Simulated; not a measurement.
# Cl2N2Zr2, PBEsol: a self-consistent calculation at fixed positions

Program: an electronic-structure code (development build), plane waves with its own PAW datasets. The cell is strained, with displaced atoms. It was generated, and needn't be a real material.

## Input

Lengths are in Å, energies in eV and positions fractional. Keys for the starting density, mixing and convergence are left out.

```yaml
crystal:
  lattice:
    - [1.79967, 3.041259, 0.015656]
    - [-1.887638, 3.092047, 0.077009]
    - [-0.127708, -1.907505, 8.780949]
  atoms:
    - { symbol: Cl, position: [0.395286, 0.379691, 0.154179] }
    - { symbol: Cl, position: [0.638041, 0.594017, 0.834689] }
    - { symbol: "N", position: [0.205398, 0.180033, 0.616934] }
    - { symbol: "N", position: [0.778159, 0.810131, 0.392303] }
    - { symbol: Zr, position: [0.144656, 0.119545, 0.355473] }
    - { symbol: Zr, position: [0.890868, 0.880866, 0.637413] }
kpoints:
  mp_grid: { grid: [6, 6, 2], shift: [0.5, 0.5, 0.0] }
magnetization:
  spin_polarized: false
scf:
  occupations: { method: fermi_dirac }
  lower_state_search: "off"
hamiltonian:
  pseudopotentials: { kind: paw }
  xc: pbesol
basis:
  ecutwfc: 420
```

## Result

- Free energy: -11146.3571 eV per cell, -1857.7262 eV per atom (its zero depends on the PAW datasets)
- Energy extrapolated to zero smearing: -11146.3570 eV per cell
- Valence electrons: 48
- k-points at the start of the run: 36
- Spin: not polarised

Electrons near each atom are the smooth valence density's integral over a sphere (radii in Å: Cl 1.28, N 1.02, Zr 1.40). The spheres may overlap, only waves up to 11 Å⁻¹ are summed, and the values aren't ionic charges.

| Atom | Electrons |
|---|---|
| Cl 1 | 6.23 |
| Cl 2 | 6.26 |
| N 3 | 5.07 |
| N 4 | 5.08 |
| Zr 5 | 10.38 |
| Zr 6 | 10.55 |

Long-wave Fourier components of the smooth valence density, as the integral over the cell of the density times exp(-iG·r), in electrons:

| h k l | d, Å | Re | Im |
|---|---|---|---|
| 0 0 1 | 8.805 | -14.0 | 0.19 |
| 0 0 2 | 4.402 | -6.16 | -0.54 |
| 0 1 0 | 3.191 | 6.27 | -0.39 |
| 1 0 0 | 3.094 | 4.83 | -0.26 |
| 0 1 -1 | 3.076 | -4.92 | -0.37 |
| 1 0 -1 | 3.046 | -3.05 | -0.87 |
| 1 1 -1 | 3.034 | 5.12 | -0.73 |
| 1 1 0 | 3.005 | -4.49 | -0.55 |
| 0 0 3 | 2.935 | 7.01 | -0.29 |
| 0 1 1 | 2.929 | -15.8 | -0.98 |
| 1 0 1 | 2.807 | -13.9 | 1.46 |
| 1 1 -2 | 2.749 | -13.2 | 2.57 |
| 1 0 -2 | 2.703 | 3.30 | 1.12 |
| 1 1 1 | 2.686 | 3.68 | 1.19 |

This state isn't known to be the ground state.
